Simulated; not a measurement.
# Na4, PBE: a self-consistent calculation at fixed positions

Program: an electronic-structure code (development build), plane waves with its own PAW datasets. The cell is a slab in vacuum. It was generated, and needn't be a real material.

## Input

Lengths are in Å, energies in eV and positions fractional. Keys for the starting density, mixing and convergence are left out.

```yaml
crystal:
  lattice:
    - [3.665506, 0.0, 0.0]
    - [-1.217031, -3.457498, 0.0]
    - [0.0, 0.0, 25.95656847]
  atoms:
    - { symbol: Na, position: [0.275727, 0.73917, 0.3274701] }
    - { symbol: Na, position: [0.750476, 0.262559, 0.43605615] }
    - { symbol: Na, position: [0.255234, 0.778883, 0.55929823] }
    - { symbol: Na, position: [0.751016, 0.26844, 0.6725299] }
kpoints:
  mp_grid: { grid: [5, 5, 1], shift: [0.5, 0.5, 0.0] }
magnetization:
  spin_polarized: false
scf:
  occupations: { method: fermi_dirac }
  lower_state_search: "off"
hamiltonian:
  pseudopotentials: { kind: paw }
  xc: pbe
efield:
  axis: 3
  dipole_correction: true
basis:
  ecutwfc: 420
```

## Result

- Free energy: -5945.2648 eV per cell, -1486.3162 eV per atom (its zero depends on the PAW datasets)
- Energy extrapolated to zero smearing: -5945.2097 eV per cell
- Valence electrons: 36
- k-points at the start of the run: 13
- Spin: not polarised

Electrons near each atom are the smooth valence density's integral over a sphere (radii in Å: Na 1.40). The spheres may overlap, only waves up to 11 Å⁻¹ are summed, and the values aren't ionic charges.

| Atom | Electrons |
|---|---|
| Na 1 | 8.21 |
| Na 2 | 8.21 |
| Na 3 | 8.20 |
| Na 4 | 8.20 |

Long-wave Fourier components of the smooth valence density, as its integral over the cell times exp(-iG·r), in electrons:

| h k l | d, Å | Re | Im |
|---|---|---|---|
| 0 0 1 | 25.957 | -24.9 | -0.24 |
| 0 0 2 | 12.978 | 2.70 | 0.37 |
| 0 0 3 | 8.652 | 10.1 | -0.30 |
| 0 0 4 | 6.489 | -5.71 | 0.02 |
| 0 0 5 | 5.191 | -4.59 | 0.41 |
| 0 0 6 | 4.326 | 4.54 | -0.90 |
| 0 0 7 | 3.708 | 9.03 | 1.32 |
| 1 0 0 | 3.458 | -1.28 | 0.09 |
| 0 1 0 | 3.458 | -0.57 | -0.06 |
| 1 0 1 | 3.427 | -6.22 | 0.96 |
| 1 0 -1 | 3.427 | 7.61 | -0.90 |
| 0 1 1 | 3.427 | 6.92 | 0.37 |
| 0 1 -1 | 3.427 | -7.05 | -0.38 |
| 1 0 2 | 3.341 | 2.12 | -1.11 |

This state isn't known to be the ground state.
